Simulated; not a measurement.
# Cr2F6, r2SCAN +U: a self-consistent calculation at fixed positions

Program: an electronic-structure code (development build), plane waves with its own PAW datasets. The cell matches entry 2102654 of the Crystallography Open Database, at 0.998 times its volume per atom.

## Input

Lengths are in Å, energies in eV and positions fractional. Keys for the starting density, mixing and convergence are left out.

```yaml
crystal:
  lattice:
    - [2.42809883, 1.40186443, 4.40815389]
    - [-2.42809883, 1.40186443, 4.40815389]
    - [0.0, -2.80372886, 4.40815389]
  atoms:
    - { symbol: Cr, position: [0.0, 0.0, 0.0] }
    - { symbol: Cr, position: [0.5, 0.5, 0.5] }
    - { symbol: F, position: [0.8838, 0.6162, 0.25] }
    - { symbol: F, position: [0.25, 0.8838, 0.6162] }
    - { symbol: F, position: [0.6162, 0.25, 0.8838] }
    - { symbol: F, position: [0.1162, 0.3838, 0.75] }
    - { symbol: F, position: [0.75, 0.1162, 0.3838] }
    - { symbol: F, position: [0.3838, 0.75, 0.1162] }
kpoints:
  mp_grid: { grid: [5, 5, 5], shift: [0.0, 0.0, 0.0] }
magnetization:
  spin_polarized: true
scf:
  occupations: { method: tetrahedron }
hamiltonian:
  pseudopotentials: { kind: paw }
  xc: r2scan
  hubbard:
    projectors: all-electron-ortho-atomic
    sites: [{ species: Cr, l: d, u_eff: 2.13 }]
basis:
  ecutwfc: 500
```

## Result

- Free energy: -11629.2687 eV per cell, -1453.6586 eV per atom (its zero depends on the PAW datasets)
- Valence electrons: 70
- k-points at the start of the run: 63 (the crystal's symmetry wasn't imposed)
- Spin: collinear
- Total spin moment of the cell: about 0.0 μB

Electrons near each atom are the smooth valence density's integral over a sphere (radii in Å: Cr 1.40, F 0.96). The spheres may overlap, only waves up to 11 Å⁻¹ are summed, and the values aren't ionic charges. The spin moments are the program's own, from other spheres that don't overlap.

| Atom | Electrons | Spin moment, μB |
|---|---|---|
| Cr 1 | 14.29 | -2.39 |
| Cr 2 | 14.29 | 2.39 |
| F 3 | 6.81 | 0.00 |
| F 4 | 6.81 | 0.00 |
| F 5 | 6.81 | 0.00 |
| F 6 | 6.81 | 0.00 |
| F 7 | 6.81 | 0.00 |
| F 8 | 6.81 | 0.00 |

Long-wave Fourier components of the smooth valence density, as its integral over the cell times exp(-iG·r), in electrons:

| h k l | d, Å | Re | Im |
|---|---|---|---|
| 1 1 0 | 3.549 | 23.9 | 0.00 |
| 0 1 1 | 3.549 | 23.9 | 0.00 |
| 1 0 1 | 3.549 | 23.9 | 0.00 |
| 1 1 2 | 2.599 | 13.2 | 0.00 |
| 1 2 1 | 2.599 | 13.2 | 0.00 |
| 2 1 1 | 2.599 | 13.2 | 0.00 |
| 0 1 -1 | 2.428 | 2.01 | 0.00 |
| 1 0 -1 | 2.428 | 2.01 | 0.00 |
| 1 -1 0 | 2.428 | 2.01 | 0.00 |
| 2 2 2 | 2.204 | -11.9 | 0.00 |
| 1 2 0 | 2.127 | 21.2 | 0.00 |
| 2 1 0 | 2.127 | -21.2 | 0.00 |
| 0 1 2 | 2.127 | 21.2 | 0.00 |
| 1 0 2 | 2.127 | -21.2 | 0.00 |

This state isn't known to be the ground state.
